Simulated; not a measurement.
# TbSnAg2, LDA: a self-consistent calculation at fixed positions

Program: an electronic-structure code (development build), plane waves with its own PAW datasets. The cell is a known structure type with other elements put in, then strained and with its atoms displaced. It was generated, and needn't be a real material.

## Input

Lengths are in Å, energies in eV and positions fractional. Keys for the starting density, mixing and convergence are left out.

```yaml
crystal:
  lattice:
    - [-0.018686, 3.530846, 3.594551]
    - [3.509699, 0.003951, 3.571913]
    - [3.453753, 3.452262, 0.059897]
  atoms:
    - { symbol: Tb, position: [0.446744, 0.500229, 0.521884] }
    - { symbol: Sn, position: [0.937687, 0.030084, 0.043933] }
    - { symbol: Ag, position: [0.306537, 0.199303, 0.228328] }
    - { symbol: Ag, position: [0.725066, 0.789384, 0.643147] }
kpoints:
  mp_grid: { grid: [5, 5, 5], shift: [0.5, 0.5, 0.5] }
magnetization:
  spin_polarized: false
scf:
  occupations: { method: fermi_dirac }
  lower_state_search: "off"
hamiltonian:
  pseudopotentials: { kind: paw }
  xc: lda
basis:
  ecutwfc: 420
```

## Result

- Free energy: -30525.5036 eV per cell, -7631.3759 eV per atom (its zero depends on the PAW datasets)
- Energy extrapolated to zero smearing: -30525.0674 eV per cell
- Valence electrons: 71
- k-points at the start of the run: 63
- Spin: not polarised

Electrons near each atom are the smooth valence density's integral over a sphere (radii in Å: Tb 1.40, Sn 1.40, Ag 1.40). The spheres may overlap, only waves up to 11 Å⁻¹ are summed, and the values aren't ionic charges.

| Atom | Electrons |
|---|---|
| Tb 1 | 16.96 |
| Sn 2 | 12.44 |
| Ag 3 | 18.21 |
| Ag 4 | 18.29 |

Long-wave Fourier components of the smooth valence density, as its integral over the cell times exp(-iG·r), in electrons:

| h k l | d, Å | Re | Im |
|---|---|---|---|
| 1 0 0 | 4.100 | -11.5 | -0.02 |
| 1 1 1 | 4.070 | 3.05 | -1.09 |
| 0 1 0 | 4.066 | 4.27 | -1.60 |
| 0 0 1 | 3.979 | -11.4 | -3.90 |
| 1 1 0 | 3.552 | -6.56 | 7.98 |
| 0 1 1 | 3.490 | -4.14 | -17.8 |
| 1 0 1 | 3.488 | -1.17 | -3.64 |
| 2 1 1 | 2.519 | 33.7 | 11.8 |
| 1 2 1 | 2.503 | 36.4 | 8.07 |
| 1 -1 0 | 2.494 | 33.3 | 4.49 |
| 1 0 -1 | 2.476 | 32.8 | -1.70 |
| 0 1 -1 | 2.460 | 33.2 | -4.63 |
| 1 1 2 | 2.441 | 29.4 | 10.8 |
| 2 2 1 | 2.151 | -5.38 | -4.60 |

This state isn't known to be the ground state.
